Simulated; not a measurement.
# Al2ZnTe4Ag, PBE: a self-consistent calculation at fixed positions

Program: an electronic-structure code (development build), plane waves with its own PAW datasets. The cell is a crystal's, with a point defect. It was generated, and needn't be a real material.

## Input

Lengths are in Å, energies in eV and positions fractional. Keys for the starting density, mixing and convergence are left out.

```yaml
crystal:
  lattice:
    - [0.090357, 6.199469, -0.052289]
    - [6.135846, 0.090357, 0.06173]
    - [3.050234, 3.198165, -6.221918]
  atoms:
    - { symbol: Al, position: [0.505187, 0.504302, 0.033899] }
    - { symbol: Zn, position: [0.011228, 0.040924, 0.009392] }
    - { symbol: Al, position: [0.785169, 0.231447, 0.491635] }
    - { symbol: Te, position: [0.355935, 0.397599, 0.761777] }
    - { symbol: Te, position: [0.612782, 0.121555, 0.274258] }
    - { symbol: Te, position: [0.875619, 0.856558, 0.738362] }
    - { symbol: Te, position: [0.15142, 0.635802, 0.236433] }
    - { symbol: Ag, position: [0.403131, 0.888096, 0.734089] }
kpoints:
  mp_grid: { grid: [3, 3, 3], shift: [0.5, 0.0, 0.5] }
magnetization:
  spin_polarized: false
scf:
  occupations: { method: fermi_dirac }
  lower_state_search: "off"
hamiltonian:
  pseudopotentials: { kind: paw }
  xc: pbe
basis:
  ecutwfc: 420
```

## Result

- Free energy: -39905.2744 eV per cell, -4988.1593 eV per atom (its zero depends on the PAW datasets)
- Energy extrapolated to zero smearing: -39905.2339 eV per cell
- Valence electrons: 101
- k-points at the start of the run: 14
- Spin: not polarised

Electrons near each atom are the smooth valence density's integral over a sphere (radii in Å: Al 1.40, Zn 1.40, Te 1.40, Ag 1.40). The spheres may overlap, only waves up to 11 Å⁻¹ are summed, and the values aren't ionic charges.

| Atom | Electrons |
|---|---|
| Al 1 | 2.18 |
| Zn 2 | 11.20 |
| Al 3 | 2.04 |
| Te 4 | 14.12 |
| Te 5 | 14.22 |
| Te 6 | 14.17 |
| Te 7 | 14.21 |
| Ag 8 | 18.11 |

Long-wave Fourier components of the smooth valence density, as its integral over the cell times exp(-iG·r), in electrons:

| h k l | d, Å | Re | Im |
|---|---|---|---|
| 0 0 1 | 6.225 | 8.13 | 16.1 |
| 1 0 1 | 5.587 | 19.0 | -15.5 |
| 0 1 0 | 5.547 | 19.8 | 9.70 |
| 1 0 0 | 5.509 | -5.67 | -11.8 |
| 0 1 1 | 5.457 | -9.03 | 8.10 |
| 1 1 1 | 4.425 | 24.5 | -10.1 |
| 1 -1 0 | 4.296 | -6.08 | 5.92 |
| 1 1 0 | 3.611 | 7.26 | 26.2 |
| 1 1 2 | 3.603 | 8.80 | -32.7 |
| 1 -1 1 | 3.580 | 10.5 | 29.6 |
| 1 -1 -1 | 3.493 | 14.7 | -25.5 |
| 1 0 2 | 3.476 | 17.3 | 6.57 |
| 0 1 -1 | 3.470 | 14.2 | -9.51 |
| 1 0 -1 | 3.421 | 3.02 | 5.47 |

This state isn't known to be the ground state.
